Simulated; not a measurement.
# Ni2Be4O8, PBE: a self-consistent calculation at fixed positions

Program: an electronic-structure code (development build), plane waves with its own PAW datasets. The cell is a known structure type with other elements put in, at an estimated volume. It was generated, and needn't be a real material.

## Input

Lengths are in Å, energies in eV and positions fractional. Keys for the starting density, mixing and convergence are left out.

```yaml
crystal:
  lattice:
    - [0.0, 3.982898, 3.982898]
    - [3.982898, 0.0, 3.982898]
    - [3.982898, 3.982898, 0.0]
  atoms:
    - { symbol: Ni, position: [0.0, 0.0, 0.0] }
    - { symbol: Ni, position: [0.25, 0.25, 0.25] }
    - { symbol: Be, position: [0.625, 0.625, 0.625] }
    - { symbol: Be, position: [0.125, 0.625, 0.625] }
    - { symbol: Be, position: [0.625, 0.625, 0.125] }
    - { symbol: Be, position: [0.625, 0.125, 0.625] }
    - { symbol: O, position: [0.385, 0.385, 0.385] }
    - { symbol: O, position: [0.405, 0.865, 0.865] }
    - { symbol: O, position: [0.385, 0.385, 0.845] }
    - { symbol: O, position: [0.865, 0.405, 0.865] }
    - { symbol: O, position: [0.845, 0.385, 0.385] }
    - { symbol: O, position: [0.865, 0.865, 0.865] }
    - { symbol: O, position: [0.385, 0.845, 0.385] }
    - { symbol: O, position: [0.865, 0.865, 0.405] }
kpoints:
  mp_grid: { grid: [4, 4, 4], shift: [0.0, 0.0, 0.0] }
magnetization:
  spin_polarized: false
scf:
  occupations: { method: fermi_dirac }
  lower_state_search: "off"
hamiltonian:
  pseudopotentials: { kind: paw }
  xc: pbe
basis:
  ecutwfc: 420
```

## Result

- Free energy: -16588.2437 eV per cell, -1184.8746 eV per atom (its zero depends on the PAW datasets)
- Energy extrapolated to zero smearing: -16588.0812 eV per cell
- Valence electrons: 92
- k-points at the start of the run: 8
- Spin: not polarised

Electrons near each atom are the smooth valence density's integral over a sphere (radii in Å: Ni 1.38, Be 1.31, O 0.95). The spheres may overlap, only waves up to 11 Å⁻¹ are summed, and the values aren't ionic charges.

| Atom | Electrons |
|---|---|
| Ni 1 | 18.20 |
| Ni 2 | 18.20 |
| Be 3 | 2.49 |
| Be 4 | 2.49 |
| Be 5 | 2.49 |
| Be 6 | 2.49 |
| O 7 | 5.63 |
| O 8 | 5.63 |
| O 9 | 5.63 |
| O 10 | 5.63 |
| O 11 | 5.63 |
| O 12 | 5.63 |
| O 13 | 5.63 |
| O 14 | 5.63 |

Long-wave Fourier components of the smooth valence density, as its integral over the cell times exp(-iG·r), in electrons:

| h k l | d, Å | Re | Im |
|---|---|---|---|
| 0 0 1 | 4.599 | 11.2 | -11.2 |
| 0 1 0 | 4.599 | 11.2 | -11.2 |
| 1 0 0 | 4.599 | 11.2 | -11.2 |
| 1 1 1 | 4.599 | 11.2 | 11.2 |
| 0 1 -1 | 2.816 | 26.3 | 0.00 |
| 1 0 -1 | 2.816 | 26.3 | 0.00 |
| 1 1 2 | 2.816 | 26.3 | 0.00 |
| 1 -1 0 | 2.816 | 26.3 | 0.00 |
| 1 2 1 | 2.816 | 26.3 | 0.00 |
| 2 1 1 | 2.816 | 26.3 | 0.00 |
| 0 1 2 | 2.402 | 11.5 | 11.5 |
| 0 2 1 | 2.402 | 11.5 | 11.5 |
| 1 0 2 | 2.402 | 11.5 | 11.5 |
| 1 1 -1 | 2.402 | 11.5 | -11.5 |

This state isn't known to be the ground state.
